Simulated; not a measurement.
# Os2O6K2, LDA +U: a self-consistent calculation at fixed positions

Program: an electronic-structure code (development build), plane waves with its own PAW datasets. The cell is a known structure type with other elements put in, at an estimated volume. It was generated, and needn't be a real material.

## Input

Lengths are in Å, energies in eV and positions fractional. Keys for the starting density, mixing and convergence are left out.

```yaml
crystal:
  lattice:
    - [3.90330813, 0.0, 0.0]
    - [0.0, 3.90330813, 0.0]
    - [0.0, 0.0, 7.80661627]
  atoms:
    - { symbol: Os, position: [0.0, 0.0, 0.0], spin: 3.0 }
    - { symbol: Os, position: [0.0, 0.0, 0.5], spin: 3.0 }
    - { symbol: O, position: [0.5, 0.0, 0.0] }
    - { symbol: O, position: [0.5, 0.0, 0.5] }
    - { symbol: O, position: [0.0, 0.5, 0.0] }
    - { symbol: O, position: [0.0, 0.5, 0.5] }
    - { symbol: O, position: [0.0, 0.0, 0.25] }
    - { symbol: O, position: [0.0, 0.0, 0.75] }
    - { symbol: K, position: [0.5, 0.5, 0.25] }
    - { symbol: K, position: [0.5, 0.5, 0.75] }
kpoints:
  mp_grid: { grid: [5, 5, 3], shift: [0.5, 0.5, 0.5] }
magnetization:
  spin_polarized: true
scf:
  occupations: { method: fermi_dirac }
hamiltonian:
  pseudopotentials: { kind: paw }
  xc: lda
  hubbard:
    projectors: all-electron-ortho-atomic
    sites: [{ species: Os, l: d, u_eff: 1.58 }]
basis:
  ecutwfc: 420
```

## Result

- Free energy: -28556.4068 eV per cell, -2855.6407 eV per atom (its zero depends on the PAW datasets)
- Energy extrapolated to zero smearing: -28556.3240 eV per cell
- Valence electrons: 86
- k-points at the start of the run: 12
- Spin: collinear, with every site's spin moment under 0.01 μB

Electrons near each atom are the smooth valence density's integral over a sphere (radii in Å: Os 1.40, O 0.95, K 1.40). The spheres may overlap, only waves up to 11 Å⁻¹ are summed, and the values aren't ionic charges.

| Atom | Electrons |
|---|---|
| Os 1 | 15.57 |
| Os 2 | 15.57 |
| O 3 | 5.72 |
| O 4 | 5.72 |
| O 5 | 5.72 |
| O 6 | 5.72 |
| O 7 | 5.71 |
| O 8 | 5.71 |
| K 9 | 7.96 |
| K 10 | 7.96 |

Long-wave Fourier components of the smooth valence density, as its integral over the cell times exp(-iG·r), in electrons:

| h k l | d, Å | Re | Im |
|---|---|---|---|
| 0 0 2 | 3.903 | 19.6 | 0.00 |
| 0 1 0 | 3.903 | 19.6 | 0.00 |
| 1 0 0 | 3.903 | 19.6 | 0.00 |
| 0 1 2 | 2.760 | 17.1 | 0.00 |
| 0 1 -2 | 2.760 | 17.1 | 0.00 |
| 1 0 2 | 2.760 | 17.1 | 0.00 |
| 1 0 -2 | 2.760 | 17.1 | 0.00 |
| 1 1 0 | 2.760 | 17.1 | 0.00 |
| 1 -1 0 | 2.760 | 17.1 | 0.00 |
| 1 1 2 | 2.254 | -15.5 | 0.00 |
| 1 1 -2 | 2.254 | -15.5 | 0.00 |
| 1 -1 2 | 2.254 | -15.5 | 0.00 |
| 1 -1 -2 | 2.254 | -15.5 | 0.00 |
| 0 0 4 | 1.952 | 32.5 | 0.00 |

This state isn't known to be the ground state.
